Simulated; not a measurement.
# SbTlS4Si2, PBE: a self-consistent calculation at fixed positions

Program: an electronic-structure code (development build), plane waves with its own PAW datasets. The cell is a crystal's, with a point defect. It was generated, and needn't be a real material.

## Input

Lengths are in Å, energies in eV and positions fractional. Keys for the starting density, mixing and convergence are left out.

```yaml
crystal:
  lattice:
    - [5.273053, 2.87764, -0.021669]
    - [-1.84685, 3.032079, -0.038859]
    - [1.775435, 0.876792, 7.295591]
  atoms:
    - { symbol: Sb, position: [0.365198, 0.508787, 0.495927] }
    - { symbol: Tl, position: [0.852468, 0.938903, 0.498053] }
    - { symbol: S, position: [0.100562, 0.506052, 0.163044] }
    - { symbol: S, position: [0.593038, 0.031385, 0.184163] }
    - { symbol: Si, position: [0.003765, 0.042451, 0.989637] }
    - { symbol: Si, position: [0.475804, 0.516977, 0.015598] }
    - { symbol: S, position: [0.369448, 0.946268, 0.805828] }
    - { symbol: S, position: [0.857449, 0.484303, 0.836969] }
kpoints:
  mp_grid: { grid: [3, 5, 3], shift: [0.5, 0.0, 0.5] }
magnetization:
  spin_polarized: false
scf:
  occupations: { method: fermi_dirac, width: 0.0611 }
  lower_state_search: "off"
hamiltonian:
  pseudopotentials: { kind: paw }
  xc: pbe
basis:
  ecutwfc: 420
```

## Result

- Free energy: -22809.3509 eV per cell, -2851.1689 eV per atom (its zero depends on the PAW datasets)
- Energy extrapolated to zero smearing: -22809.3219 eV per cell
- Valence electrons: 60
- k-points at the start of the run: 23
- Spin: not polarised

Electrons near each atom are the smooth valence density's integral over a sphere (radii in Å: Sb 1.40, Tl 1.40, S 1.32, Si 1.40). The spheres may overlap, only waves up to 11 Å⁻¹ are summed, and the values aren't ionic charges.

| Atom | Electrons |
|---|---|
| Sb 1 | 12.90 |
| Tl 2 | 11.22 |
| S 3 | 5.52 |
| S 4 | 5.37 |
| Si 5 | 3.58 |
| Si 6 | 3.52 |
| S 7 | 5.38 |
| S 8 | 5.42 |

Long-wave Fourier components of the smooth valence density, as its integral over the cell times exp(-iG·r), in electrons:

| h k l | d, Å | Re | Im |
|---|---|---|---|
| 0 0 1 | 7.301 | -9.31 | -0.43 |
| 1 0 0 | 5.799 | -2.31 | -1.34 |
| 1 0 1 | 5.245 | 2.66 | 1.19 |
| 1 0 -1 | 4.061 | 2.59 | 0.63 |
| 0 0 2 | 3.651 | 13.6 | 0.37 |
| 0 1 0 | 3.546 | -2.78 | 3.56 |
| 1 0 2 | 3.525 | -1.29 | -0.68 |
| 0 1 -1 | 3.218 | 2.43 | -3.75 |
| 0 1 1 | 3.162 | 0.49 | -3.11 |
| 1 -1 0 | 3.080 | 4.58 | 10.6 |
| 1 -1 1 | 3.011 | -8.15 | -10.2 |
| 1 1 0 | 2.972 | 3.51 | 11.5 |
| 2 0 1 | 2.969 | -3.19 | -17.1 |
| 2 0 0 | 2.899 | -0.16 | 15.3 |

This state isn't known to be the ground state.
